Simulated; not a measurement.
# O3CrGd, PBE: a self-consistent calculation at fixed positions

Program: an electronic-structure code (development build), plane waves with its own PAW datasets. The cell is a known structure type with other elements put in, then strained and with its atoms displaced. It was generated, and needn't be a real material.

## Input

Lengths are in Å, energies in eV and positions fractional. Keys for the starting density, mixing and convergence are left out.

```yaml
crystal:
  lattice:
    - [3.913847, 0.032348, 0.057318]
    - [0.032348, 3.859224, -0.025842]
    - [0.057318, -0.025842, 3.812434]
  atoms:
    - { symbol: O, position: [0.510342, 0.524052, 0.002109] }
    - { symbol: O, position: [0.036299, 0.492346, 0.484835] }
    - { symbol: O, position: [0.513546, 0.932406, 0.539648] }
    - { symbol: Cr, position: [0.510654, 0.507335, 0.505304] }
    - { symbol: Gd, position: [0.019044, 0.998398, 0.028836] }
kpoints:
  mp_grid: { grid: [5, 5, 5], shift: [0.0, 0.5, 0.0] }
magnetization:
  spin_polarized: false
scf:
  occupations: { method: fermi_dirac }
  lower_state_search: "off"
hamiltonian:
  pseudopotentials: { kind: paw }
  xc: pbe
basis:
  ecutwfc: 420
```

## Result

- Free energy: -14409.0905 eV per cell, -2881.8181 eV per atom (its zero depends on the PAW datasets)
- Energy extrapolated to zero smearing: -14408.6487 eV per cell
- Valence electrons: 50
- k-points at the start of the run: 63
- Spin: not polarised

Electrons near each atom are the smooth valence density's integral over a sphere (radii in Å: O 0.95, Cr 1.40, Gd 1.40). The spheres may overlap, only waves up to 11 Å⁻¹ are summed, and the values aren't ionic charges.

| Atom | Electrons |
|---|---|
| O 1 | 5.72 |
| O 2 | 5.71 |
| O 3 | 5.80 |
| Cr 4 | 15.19 |
| Gd 5 | 15.75 |

Long-wave Fourier components of the smooth valence density, as the integral over the cell of the density times exp(-iG·r), in electrons:

| h k l | d, Å | Re | Im |
|---|---|---|---|
| 1 0 0 | 3.912 | -3.26 | -1.20 |
| 0 1 0 | 3.858 | -3.55 | 3.23 |
| 0 0 1 | 3.811 | -3.12 | -1.22 |
| 1 0 1 | 2.772 | 13.7 | -4.30 |
| 1 1 0 | 2.771 | 14.5 | -3.65 |
| 0 1 -1 | 2.730 | 15.0 | -0.52 |
| 1 -1 0 | 2.724 | 14.8 | 2.15 |
| 0 1 1 | 2.693 | 14.0 | -1.78 |
| 1 0 -1 | 2.690 | 14.1 | 2.54 |
| 1 1 1 | 2.253 | 10.6 | -1.93 |
| 1 -1 1 | 2.249 | 9.57 | -4.83 |
| 1 1 -1 | 2.229 | 10.0 | 1.45 |
| 1 -1 -1 | 2.185 | 10.1 | -1.52 |
| 2 0 0 | 1.956 | 21.0 | -4.54 |

This state isn't known to be the ground state. Spin polarisation was switched off, and a magnetic state may lie much lower.
